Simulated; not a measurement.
# Ga8Sr2, r2SCAN0: a self-consistent calculation at fixed positions

Program: an electronic-structure code (development build), plane waves with its own PAW datasets. The cell is a known structure type with other elements put in, at an estimated volume. It was generated, and needn't be a real material.

## Input

Lengths are in Å, energies in eV and positions fractional. Keys for the starting density, mixing and convergence are left out.

```yaml
crystal:
  lattice:
    - [4.205718, 0.0, 0.0]
    - [2.102859, -7.91071, 0.0]
    - [0.0, 0.0, -6.430025]
  atoms:
    - { symbol: Ga, position: [0.19586, 0.60828, 0.95534] }
    - { symbol: Ga, position: [0.80414, 0.39172, 0.45534] }
    - { symbol: Ga, position: [0.80414, 0.39172, 0.04466] }
    - { symbol: Ga, position: [0.19586, 0.60828, 0.54466] }
    - { symbol: Ga, position: [0.5902, 0.8196, 0.75] }
    - { symbol: Ga, position: [0.4098, 0.1804, 0.25] }
    - { symbol: Ga, position: [0.0, 0.0, 0.0] }
    - { symbol: Ga, position: [0.0, 0.0, 0.5] }
    - { symbol: Sr, position: [0.38816, 0.22368, 0.75] }
    - { symbol: Sr, position: [0.61184, 0.77632, 0.25] }
kpoints:
  mp_grid: { grid: [3, 1, 2], shift: [0, 0, 0] }
magnetization:
  spin_polarized: false
scf:
  occupations: { method: fermi_dirac, width: 0.107 }
hamiltonian:
  pseudopotentials: { kind: paw }
  xc: r2scan0
basis:
  ecutwfc: 500
```

## Result

The hybrid ran on the mesh above. Its free energy and density were then corrected to a 5×3×3 mesh, by adding the change that an r2SCAN run showed between the two meshes.

- Free energy: -37423.8574 eV per cell, -3742.3857 eV per atom (its zero depends on the PAW datasets)
- Valence electrons: 124
- k-points at the start of the run: 4
- Spin: not polarised

Electrons near each atom are the smooth valence density's integral over a sphere (radii in Å: Ga 1.40, Sr 1.40). The spheres may overlap, only waves up to 11 Å⁻¹ are summed, and the values aren't ionic charges.

| Atom | Electrons |
|---|---|
| Ga 1 | 11.93 |
| Ga 2 | 11.93 |
| Ga 3 | 11.93 |
| Ga 4 | 11.93 |
| Ga 5 | 11.82 |
| Ga 6 | 11.82 |
| Ga 7 | 11.85 |
| Ga 8 | 11.85 |
| Sr 9 | 8.20 |
| Sr 10 | 8.20 |

Long-wave Fourier components of the smooth valence density, as the integral over the cell of the density times exp(-iG·r), in electrons:

| h k l | d, Å | Re | Im |
|---|---|---|---|
| 0 1 0 | 7.911 | -0.39 | 0.00 |
| 0 1 1 | 4.990 | -13.7 | 0.00 |
| 0 1 -1 | 4.990 | 13.7 | 0.00 |
| 1 0 0 | 4.065 | 7.78 | 0.00 |
| 1 1 0 | 4.065 | 7.76 | 0.00 |
| 0 2 0 | 3.955 | 4.56 | 0.00 |
| 1 0 1 | 3.436 | 6.62 | 0.00 |
| 1 0 -1 | 3.436 | -6.62 | 0.00 |
| 1 1 1 | 3.436 | -6.61 | 0.00 |
| 1 1 -1 | 3.436 | 6.61 | 0.00 |
| 0 2 1 | 3.369 | -0.92 | 0.00 |
| 0 2 -1 | 3.369 | 0.92 | 0.00 |
| 1 2 0 | 3.288 | -5.87 | 0.00 |
| 1 -1 0 | 3.288 | -5.83 | 0.00 |

This state isn't known to be the ground state.
